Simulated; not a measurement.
# P2W, PBE with spin-orbit coupling: a self-consistent calculation at fixed positions

Program: an electronic-structure code (development build), plane waves with its own PAW datasets. The cell is a known structure type with other elements put in, at an estimated volume. It was generated, and needn't be a real material.

## Input

Lengths are in Å, energies in eV and positions fractional. Keys for the starting density, mixing and convergence are left out.

```yaml
crystal:
  lattice:
    - [0.0, 3.291283, 0.0]
    - [3.291283, 0.0, 0.0]
    - [1.645641, 1.645641, -4.060571]
  atoms:
    - { symbol: P, position: [0.3333, 0.3333, 0.3334] }
    - { symbol: P, position: [0.6667, 0.6667, 0.6666] }
    - { symbol: W, position: [0.0, 0.0, 0.0], spin: 1, spin_axis: [0.35162, 0.35162, -0.8676] }
kpoints:
  mp_grid: { grid: [6, 6, 5], shift: [0.5, 0.5, 0.0] }
magnetization:
  noncollinear: true
  spin_orbit: true
scf:
  occupations: { method: fermi_dirac }
hamiltonian:
  pseudopotentials: { kind: paw_fr }
  xc: pbe
basis:
  ecutwfc: 420
```

## Result

- Free energy: -11920.7526 eV per cell, -3973.5842 eV per atom (its zero depends on the PAW datasets)
- Energy extrapolated to zero smearing: -11920.7240 eV per cell
- Valence electrons: 24
- k-points at the start of the run: 54
- Spin: spinor wavefunctions, with every site's spin moment under 0.01 μB

Electrons near each atom are the smooth valence density's integral over a sphere (radii in Å: P 1.39, W 1.40). The spheres may overlap, only waves up to 11 Å⁻¹ are summed, and the values aren't ionic charges.

| Atom | Electrons |
|---|---|
| P 1 | 4.73 |
| P 2 | 4.73 |
| W 3 | 12.38 |

Long-wave Fourier components of the smooth valence density, as its integral over the cell times exp(-iG·r), in electrons:

| h k l | d, Å | Re | Im |
|---|---|---|---|
| 0 0 1 | 4.061 | 6.77 | 0.00 |
| 0 1 0 | 3.050 | 5.64 | 0.00 |
| 1 0 0 | 3.050 | 5.64 | 0.00 |
| 0 1 1 | 3.050 | 5.64 | 0.00 |
| 1 0 1 | 3.050 | 5.64 | 0.00 |
| 1 -1 0 | 2.327 | 6.72 | 0.00 |
| 1 1 1 | 2.327 | 6.72 | 0.00 |
| 0 1 -1 | 2.091 | 5.08 | 0.00 |
| 1 0 -1 | 2.091 | 5.08 | 0.00 |
| 0 1 2 | 2.091 | 5.08 | 0.00 |
| 1 0 2 | 2.091 | 5.08 | 0.00 |
| 0 0 2 | 2.030 | 3.43 | 0.00 |
| 1 1 0 | 2.019 | 3.58 | 0.00 |
| 1 -1 1 | 2.019 | 3.58 | 0.00 |

This state isn't known to be the ground state.
